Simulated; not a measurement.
# Ho2, PBE: a self-consistent calculation at fixed positions

Program: an electronic-structure code (development build), plane waves with its own PAW datasets. The cell matches entry 9010994 of the Crystallography Open Database, at 0.975 times its volume per atom.

## Input

Lengths are in Å, energies in eV and positions fractional. Keys for the starting density, mixing and convergence are left out.

```yaml
crystal:
  lattice:
    - [1.773855, 3.072404, 0.0]
    - [-1.773855, 3.072404, 0.0]
    - [0.0, 0.0, 5.569348]
  atoms:
    - { symbol: Ho, position: [0.33333, 0.33334, 0.25] }
    - { symbol: Ho, position: [0.66666, 0.66667, 0.75] }
kpoints:
  mp_grid: { grid: [6, 6, 3], shift: [0.0, 0.0, 0.0] }
magnetization:
  spin_polarized: false
scf:
  occupations: { method: fermi_dirac }
  lower_state_search: "off"
hamiltonian:
  pseudopotentials: { kind: paw }
  xc: pbe
basis:
  ecutwfc: 420
```

## Result

- Free energy: -22634.0781 eV per cell, -11317.0391 eV per atom (its zero depends on the PAW datasets)
- Energy extrapolated to zero smearing: -22633.4220 eV per cell
- Valence electrons: 42
- k-points at the start of the run: 14
- Spin: not polarised

Electrons near each atom are the smooth valence density's integral over a sphere (radii in Å: Ho 1.40). The spheres may overlap, only waves up to 11 Å⁻¹ are summed, and the values aren't ionic charges.

| Atom | Electrons |
|---|---|
| Ho 1 | 19.01 |
| Ho 2 | 19.01 |

Long-wave Fourier components of the smooth valence density, as its integral over the cell times exp(-iG·r), in electrons:

| h k l | d, Å | Re | Im |
|---|---|---|---|
| 1 0 0 | 3.072 | -13.7 | 0.00 |
| 0 1 0 | 3.072 | -13.7 | 0.00 |
| 1 1 0 | 3.072 | -13.7 | 0.00 |
| 0 0 2 | 2.785 | -25.7 | 0.00 |
| 1 0 1 | 2.690 | -21.7 | 0.00 |
| 1 0 -1 | 2.690 | 21.7 | 0.00 |
| 0 1 1 | 2.690 | -21.7 | 0.00 |
| 0 1 -1 | 2.690 | 21.7 | 0.00 |
| 1 1 1 | 2.690 | 21.7 | 0.00 |
| 1 1 -1 | 2.690 | -21.7 | 0.00 |
| 1 0 2 | 2.063 | 9.86 | 0.00 |
| 1 0 -2 | 2.063 | 9.86 | 0.00 |
| 0 1 2 | 2.063 | 9.86 | 0.00 |
| 0 1 -2 | 2.063 | 9.86 | 0.00 |

This state isn't known to be the ground state.
